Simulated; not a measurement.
# Ca8S7C, r2SCAN: a self-consistent calculation at fixed positions

Program: an electronic-structure code (development build), plane waves with its own PAW datasets. The cell is a crystal's, with a point defect. It was generated, and needn't be a real material.

## Input

Lengths are in Å, energies in eV and positions fractional. Keys for the starting density, mixing and convergence are left out.

```yaml
crystal:
  lattice:
    - [0.0, 5.72061187, 5.72061187]
    - [5.72061187, 0.0, 5.72061187]
    - [5.72061187, 5.72061187, 0.0]
  atoms:
    - { symbol: Ca, position: [0.0, 0.0, 0.0] }
    - { symbol: Ca, position: [0.0, 0.0, 0.5] }
    - { symbol: Ca, position: [0.0, 0.5, 0.0] }
    - { symbol: Ca, position: [0.0, 0.5, 0.5] }
    - { symbol: Ca, position: [0.5, 0.0, 0.0] }
    - { symbol: Ca, position: [0.5, 0.0, 0.5] }
    - { symbol: Ca, position: [0.5, 0.5, 0.0] }
    - { symbol: Ca, position: [0.5, 0.5, 0.5] }
    - { symbol: S, position: [0.25, 0.25, 0.25] }
    - { symbol: S, position: [0.25, 0.25, 0.75] }
    - { symbol: S, position: [0.25, 0.75, 0.25] }
    - { symbol: S, position: [0.25, 0.75, 0.75] }
    - { symbol: S, position: [0.75, 0.25, 0.25] }
    - { symbol: S, position: [0.75, 0.25, 0.75] }
    - { symbol: S, position: [0.75, 0.75, 0.25] }
    - { symbol: C, position: [0.75, 0.75, 0.75], spin: 2.0 }
kpoints:
  mp_grid: { grid: [3, 3, 3], shift: [0.0, 0.0, 0.0] }
magnetization:
  spin_polarized: true
scf:
  occupations: { method: fermi_dirac, width: 0.0593 }
hamiltonian:
  pseudopotentials: { kind: paw }
  xc: r2scan
basis:
  ecutwfc: 500
```

## Result

- Free energy: -21197.5332 eV per cell, -1324.8458 eV per atom (its zero depends on the PAW datasets)
- Energy extrapolated to zero smearing: -21197.5317 eV per cell
- Valence electrons: 126
- k-points at the start of the run: 14 (the crystal's symmetry wasn't imposed)
- Spin: collinear
- Total spin moment of the cell: about 2.0 μB

Electrons near each atom are the smooth valence density's integral over a sphere (radii in Å: Ca 1.40, S 1.32, C 1.06). The spheres may overlap, only waves up to 11 Å⁻¹ are summed, and the values aren't ionic charges. The spin moments are the program's own, from other spheres that don't overlap.

| Atom | Electrons | Spin moment, μB |
|---|---|---|
| Ca 1 | 8.42 | 0.00 |
| Ca 2 | 8.40 | 0.03 |
| Ca 3 | 8.41 | -0.01 |
| Ca 4 | 8.40 | 0.03 |
| Ca 5 | 8.40 | 0.03 |
| Ca 6 | 8.41 | -0.01 |
| Ca 7 | 8.40 | 0.03 |
| Ca 8 | 8.42 | 0.00 |
| S 9 | 5.42 | 0.01 |
| S 10 | 5.42 | 0.01 |
| S 11 | 5.42 | 0.02 |
| S 12 | 5.42 | 0.01 |
| S 13 | 5.42 | 0.01 |
| S 14 | 5.42 | 0.02 |
| S 15 | 5.42 | 0.01 |
| C 16 | 3.28 | 1.37 |

Long-wave Fourier components of the smooth valence density, as its integral over the cell times exp(-iG·r), in electrons:

| h k l | d, Å | Re | Im |
|---|---|---|---|
| 0 0 1 | 6.606 | 0.00 | -1.50 |
| 0 1 0 | 6.606 | 0.00 | -1.50 |
| 1 0 0 | 6.606 | 0.00 | -1.50 |
| 1 1 1 | 6.606 | 0.00 | 1.50 |
| 0 1 1 | 5.721 | 1.29 | 0.00 |
| 1 0 1 | 5.721 | 1.50 | 0.00 |
| 1 1 0 | 5.721 | 1.29 | 0.00 |
| 0 1 -1 | 4.045 | -0.93 | 0.00 |
| 1 0 -1 | 4.045 | -0.79 | 0.00 |
| 1 1 2 | 4.045 | -0.93 | 0.00 |
| 1 2 1 | 4.045 | -0.79 | 0.00 |
| 1 -1 0 | 4.045 | -0.93 | 0.00 |
| 2 1 1 | 4.045 | -0.93 | 0.00 |
| 0 1 2 | 3.450 | 0.00 | 0.53 |

This state isn't known to be the ground state.
